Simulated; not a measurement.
# Fe2Pd6, r2SCAN +U: a self-consistent calculation at fixed positions

Program: an electronic-structure code (development build), plane waves with its own PAW datasets. The cell is a known structure type with other elements put in, then strained and with its atoms displaced. It was generated, and needn't be a real material.

## Input

Lengths are in Å, energies in eV and positions fractional. Keys for the starting density, mixing and convergence are left out.

```yaml
crystal:
  lattice:
    - [5.427844, 0.098353, 0.001182]
    - [-2.628746, 4.511868, 0.112022]
    - [0.000943, 0.103732, 4.217311]
  atoms:
    - { symbol: Fe, position: [0.325868, 0.658663, 0.307528], spin: 4.0 }
    - { symbol: Fe, position: [0.669302, 0.3594, 0.762948], spin: 4.0 }
    - { symbol: Pd, position: [0.782037, 0.611044, 0.247417], spin: 1.0 }
    - { symbol: Pd, position: [0.226476, 0.81331, 0.694353], spin: 1.0 }
    - { symbol: Pd, position: [0.346522, 0.195072, 0.244413], spin: 1.0 }
    - { symbol: Pd, position: [0.191016, 0.314367, 0.776461], spin: 1.0 }
    - { symbol: Pd, position: [0.80534, 0.167209, 0.315308], spin: 1.0 }
    - { symbol: Pd, position: [0.684863, 0.84442, 0.761662], spin: 1.0 }
kpoints:
  mp_grid: { grid: [4, 4, 4], shift: [0.5, 0.0, 0.0] }
magnetization:
  spin_polarized: true
scf:
  occupations: { method: fermi_dirac, width: 0.0196 }
hamiltonian:
  pseudopotentials: { kind: paw }
  xc: r2scan
  hubbard:
    projectors: all-electron-ortho-atomic
    sites: [{ species: Fe, l: d, u_eff: 4.87 }]
basis:
  ecutwfc: 500
```

## Result

- Free energy: -50878.3679 eV per cell, -6359.7960 eV per atom (its zero depends on the PAW datasets)
- Energy extrapolated to zero smearing: -50878.3659 eV per cell
- Valence electrons: 140
- k-points at the start of the run: 32
- Spin: collinear
- Total spin moment of the cell: about 8.1 μB

Electrons near each atom are the smooth valence density's integral over a sphere (radii in Å: Fe 1.40, Pd 1.40). The spheres may overlap, only waves up to 11 Å⁻¹ are summed, and the values aren't ionic charges. The spin moments are the program's own, from other spheres that don't overlap.

| Atom | Electrons | Spin moment, μB |
|---|---|---|
| Fe 1 | 16.20 | 3.16 |
| Fe 2 | 15.85 | 3.42 |
| Pd 3 | 17.95 | 0.18 |
| Pd 4 | 17.97 | 0.26 |
| Pd 5 | 17.98 | 0.15 |
| Pd 6 | 17.83 | 0.18 |
| Pd 7 | 17.83 | 0.19 |
| Pd 8 | 17.86 | 0.18 |

Long-wave Fourier components of the smooth valence density, as the integral over the cell of the density times exp(-iG·r), in electrons:

| h k l | d, Å | Re | Im |
|---|---|---|---|
| 1 0 0 | 4.738 | -11.7 | 1.21 |
| 1 -1 0 | 4.588 | 0.23 | 0.55 |
| 0 1 0 | 4.555 | -6.79 | -4.01 |
| 0 0 1 | 4.213 | -10.1 | 0.89 |
| 1 0 1 | 3.188 | 3.32 | 4.15 |
| 0 1 1 | 3.172 | -7.42 | -0.55 |
| 1 -1 -1 | 3.143 | 15.0 | -5.25 |
| 1 0 -1 | 3.111 | -4.45 | 1.62 |
| 1 -1 1 | 3.064 | 6.20 | -3.47 |
| 0 1 -1 | 3.020 | 1.85 | -9.63 |
| 2 -1 0 | 2.712 | 3.13 | 6.67 |
| 1 1 0 | 2.692 | 2.04 | -3.25 |
| 1 -2 0 | 2.609 | 2.96 | 17.7 |
| 2 0 0 | 2.369 | -51.8 | 2.24 |

This state isn't known to be the ground state.
